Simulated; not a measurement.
# Y2O4Cu2As2Li6, a composed functional: a self-consistent calculation at fixed positions

Program: an electronic-structure code (development build), plane waves with its own PAW datasets. The cell is a stack of two films. It was generated, and needn't be a real material.

## Input

Lengths are in Å, energies in eV and positions fractional. Keys for the starting density, mixing and convergence are left out.

```yaml
crystal:
  lattice:
    - [9.747702, 0.08319, 0.020228]
    - [0.034317, 3.973043, 0.099391]
    - [0.016112, 0.191916, 7.735401]
  atoms:
    - { symbol: "Y", position: [0.886885, 0.838267, 0.219827] }
    - { symbol: "Y", position: [0.386572, 0.841141, 0.21004] }
    - { symbol: O, position: [0.973883, 0.34579, 0.359467] }
    - { symbol: O, position: [0.479028, 0.323298, 0.071599] }
    - { symbol: O, position: [0.297899, 0.340326, 0.359914] }
    - { symbol: O, position: [0.803576, 0.341362, 0.073723] }
    - { symbol: Cu, position: [0.130878, 0.330925, 0.356927] }
    - { symbol: Cu, position: [0.636047, 0.342681, 0.069468] }
    - { symbol: As, position: [0.94952, 0.828282, 0.708618] }
    - { symbol: As, position: [0.449487, 0.334267, 0.856138] }
    - { symbol: Li, position: [0.946274, 0.34838, 0.555062] }
    - { symbol: Li, position: [0.44519, 0.346902, 0.556995] }
    - { symbol: Li, position: [0.29471, 0.839692, 0.704627] }
    - { symbol: Li, position: [0.797901, 0.341929, 0.847809] }
    - { symbol: Li, position: [0.602501, 0.847509, 0.709683] }
    - { symbol: Li, position: [0.105208, 0.341574, 0.850351] }
kpoints:
  mp_grid: { grid: [2, 5, 3], shift: [0.0, 0.0, 0.0] }
magnetization:
  spin_polarized: false
scf:
  occupations: { method: gaussian, width: 0.1187 }
  lower_state_search: "off"
hamiltonian:
  pseudopotentials: { kind: paw }
  xc: { exchange: { slater: 0.37, pbe: 0.63 }, correlation: lda }
basis:
  ecutwfc: 420
```

## Result

- Free energy: -34118.3821 eV per cell, -2132.3989 eV per atom (its zero depends on the PAW datasets)
- Energy extrapolated to zero smearing: -34118.3705 eV per cell
- Valence electrons: 132
- k-points at the start of the run: 16
- Spin: not polarised

Electrons near each atom are the smooth valence density's integral over a sphere (radii in Å: Y 1.40, O 0.95, Cu 1.40, As 1.40, Li 1.40). The spheres may overlap, only waves up to 11 Å⁻¹ are summed, and the values aren't ionic charges.

| Atom | Electrons |
|---|---|
| Y 1 | 8.69 |
| Y 2 | 8.72 |
| O 3 | 6.04 |
| O 4 | 6.16 |
| O 5 | 5.79 |
| O 6 | 5.85 |
| Cu 7 | 20.86 |
| Cu 8 | 20.96 |
| As 9 | 14.07 |
| As 10 | 14.88 |
| Li 11 | 4.80 |
| Li 12 | 2.84 |
| Li 13 | 2.51 |
| Li 14 | 3.47 |
| Li 15 | 2.53 |
| Li 16 | 2.49 |

Long-wave Fourier components of the smooth valence density, as its integral over the cell times exp(-iG·r), in electrons:

| h k l | d, Å | Re | Im |
|---|---|---|---|
| 1 0 0 | 9.747 | 0.84 | 0.52 |
| 0 0 1 | 7.728 | 13.8 | -18.2 |
| 1 0 1 | 6.066 | -39.5 | 19.9 |
| 1 0 -1 | 6.045 | -26.5 | 27.8 |
| 2 0 0 | 4.873 | 22.1 | 7.77 |
| 2 0 1 | 4.129 | -13.2 | 14.6 |
| 2 0 -1 | 4.116 | 11.6 | -15.7 |
| 0 1 0 | 3.969 | -23.0 | -36.8 |
| 0 0 2 | 3.864 | -16.0 | 4.48 |
| 1 1 0 | 3.698 | 2.61 | 16.1 |
| 1 -1 0 | 3.654 | 12.6 | -12.9 |
| 0 1 1 | 3.604 | -24.6 | -1.91 |
| 1 0 2 | 3.596 | 13.7 | 23.2 |
| 1 0 -2 | 3.588 | -48.2 | -0.66 |

This state isn't known to be the ground state.
